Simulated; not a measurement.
# W2Fe2Tl8, a composed functional: a self-consistent calculation at fixed positions

Program: an electronic-structure code (development build), plane waves with its own PAW datasets. The cell is a known structure type with other elements put in, then strained and with its atoms displaced. It was generated, and needn't be a real material.

## Input

Lengths are in Å, energies in eV and positions fractional. Keys for the starting density, mixing and convergence are left out.

```yaml
crystal:
  lattice:
    - [6.456062, 0.004721, -0.026112]
    - [0.005681, 7.769083, -0.013925]
    - [-0.036719, -0.012101, 6.722498]
  atoms:
    - { symbol: W, position: [0.005769, 0.186764, 0.248918] }
    - { symbol: W, position: [0.008584, 0.813005, 0.734889] }
    - { symbol: Fe, position: [0.505031, 0.317998, 0.738603] }
    - { symbol: Fe, position: [0.499836, 0.690017, 0.269177] }
    - { symbol: Tl, position: [0.218012, 0.102551, 0.591753] }
    - { symbol: Tl, position: [0.775168, 0.095798, 0.927749] }
    - { symbol: Tl, position: [0.769468, 0.906223, 0.42187] }
    - { symbol: Tl, position: [0.215065, 0.91246, 0.077633] }
    - { symbol: Tl, position: [0.255404, 0.373981, 0.089334] }
    - { symbol: Tl, position: [0.735104, 0.394449, 0.41635] }
    - { symbol: Tl, position: [0.742316, 0.595355, 0.891038] }
    - { symbol: Tl, position: [0.25271, 0.611079, 0.592477] }
kpoints:
  mp_grid: { grid: [3, 3, 3], shift: [0.5, 0.5, 0.5] }
magnetization:
  spin_polarized: false
scf:
  occupations: { method: fermi_dirac }
  lower_state_search: "off"
hamiltonian:
  pseudopotentials: { kind: paw }
  xc: { exchange: r2scan, correlation: pbesol }
basis:
  ecutwfc: 500
```

## Result

- Free energy: -121565.0389 eV per cell, -10130.4199 eV per atom (its zero depends on the PAW datasets)
- Energy extrapolated to zero smearing: -121564.7287 eV per cell
- Valence electrons: 164
- k-points at the start of the run: 14
- Spin: not polarised

Electrons near each atom are the smooth valence density's integral over a sphere (radii in Å: W 1.40, Fe 1.40, Tl 1.40). The spheres may overlap, only waves up to 11 Å⁻¹ are summed, and the values aren't ionic charges.

| Atom | Electrons |
|---|---|
| W 1 | 12.54 |
| W 2 | 12.53 |
| Fe 3 | 15.34 |
| Fe 4 | 15.24 |
| Tl 5 | 11.38 |
| Tl 6 | 11.35 |
| Tl 7 | 11.38 |
| Tl 8 | 11.36 |
| Tl 9 | 11.41 |
| Tl 10 | 11.34 |
| Tl 11 | 11.30 |
| Tl 12 | 11.44 |

Long-wave Fourier components of the smooth valence density, as its integral over the cell times exp(-iG·r), in electrons:

| h k l | d, Å | Re | Im |
|---|---|---|---|
| 0 1 0 | 7.769 | 0.52 | -2.14 |
| 0 0 1 | 6.722 | -4.12 | 2.17 |
| 1 0 0 | 6.456 | 0.13 | -0.43 |
| 0 1 -1 | 5.093 | 0.23 | -1.35 |
| 0 1 1 | 5.074 | 4.74 | -6.22 |
| 1 1 0 | 4.969 | 26.3 | -1.85 |
| 1 -1 0 | 4.962 | 26.9 | -1.64 |
| 1 0 -1 | 4.679 | 2.87 | -1.48 |
| 1 0 1 | 4.634 | 2.30 | -0.95 |
| 1 1 -1 | 4.014 | 35.3 | -2.65 |
| 1 -1 -1 | 4.002 | -40.4 | 0.17 |
| 1 -1 1 | 3.983 | 41.4 | -1.32 |
| 1 1 1 | 3.978 | -40.2 | 1.06 |
| 0 2 0 | 3.885 | -11.6 | 0.73 |

This state isn't known to be the ground state.
